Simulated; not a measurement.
# SnHgK2Se4, PBE: a self-consistent calculation at fixed positions

Program: an electronic-structure code (development build), plane waves with its own PAW datasets. The cell matches entry 1535475 of the Crystallography Open Database, at 1.008 times its volume per atom.

## Input

Lengths are in Å, energies in eV and positions fractional. Keys for the starting density, mixing and convergence are left out.

```yaml
crystal:
  lattice:
    - [-4.044971, 4.044971, 3.484257]
    - [4.044971, -4.044971, 3.484257]
    - [4.044971, 4.044971, -3.484257]
  atoms:
    - { symbol: Sn, position: [0.5, 0.5, 0.0] }
    - { symbol: Hg, position: [0.0, 0.0, 0.0] }
    - { symbol: K, position: [0.5, 0.0, 0.5] }
    - { symbol: K, position: [0.0, 0.5, 0.5] }
    - { symbol: Se, position: [0.5641, 0.5641, 0.6556] }
    - { symbol: Se, position: [0.4359, 0.0915, 0.0] }
    - { symbol: Se, position: [0.9085, 0.9085, 0.3444] }
    - { symbol: Se, position: [0.0915, 0.4359, 0.0] }
kpoints:
  mp_grid: { grid: [4, 4, 3], shift: [0.5, 0.5, 0.0] }
magnetization:
  spin_polarized: false
scf:
  occupations: { method: fermi_dirac }
  lower_state_search: "off"
hamiltonian:
  pseudopotentials: { kind: paw }
  xc: pbe
basis:
  ecutwfc: 420
```

## Result

- Free energy: -44795.2778 eV per cell, -5599.4097 eV per atom (its zero depends on the PAW datasets)
- Energy extrapolated to zero smearing: -44795.2777 eV per cell
- Valence electrons: 116
- k-points at the start of the run: 16
- Spin: not polarised

Electrons near each atom are the smooth valence density's integral over a sphere (radii in Å: Sn 1.40, Hg 1.40, K 1.40, Se 1.40). The spheres may overlap, only waves up to 11 Å⁻¹ are summed, and the values aren't ionic charges.

| Atom | Electrons |
|---|---|
| Sn 1 | 12.28 |
| Hg 2 | 18.58 |
| K 3 | 7.82 |
| K 4 | 7.82 |
| Se 5 | 15.00 |
| Se 6 | 15.00 |
| Se 7 | 15.00 |
| Se 8 | 15.00 |

Long-wave Fourier components of the smooth valence density, as its integral over the cell times exp(-iG·r), in electrons:

| h k l | d, Å | Re | Im |
|---|---|---|---|
| 0 0 1 | 5.721 | 26.8 | 0.00 |
| 1 -1 0 | 5.721 | 26.8 | 0.00 |
| 0 1 0 | 5.280 | 3.38 | 0.00 |
| 0 1 -1 | 5.280 | 3.38 | 0.00 |
| 1 0 0 | 5.280 | 3.38 | 0.00 |
| 1 0 -1 | 5.280 | 3.38 | 0.00 |
| 1 -1 1 | 4.045 | 9.07 | 0.00 |
| 1 -1 -1 | 4.045 | 9.07 | 0.00 |
| 1 1 -1 | 3.484 | -12.8 | 0.00 |
| 0 1 1 | 3.211 | 5.66 | -33.2 |
| 0 1 -2 | 3.211 | 5.66 | -33.2 |
| 1 0 1 | 3.211 | 5.66 | -33.2 |
| 1 0 -2 | 3.211 | 5.66 | -33.2 |
| 1 -2 0 | 3.211 | 5.66 | -33.2 |

This state isn't known to be the ground state.
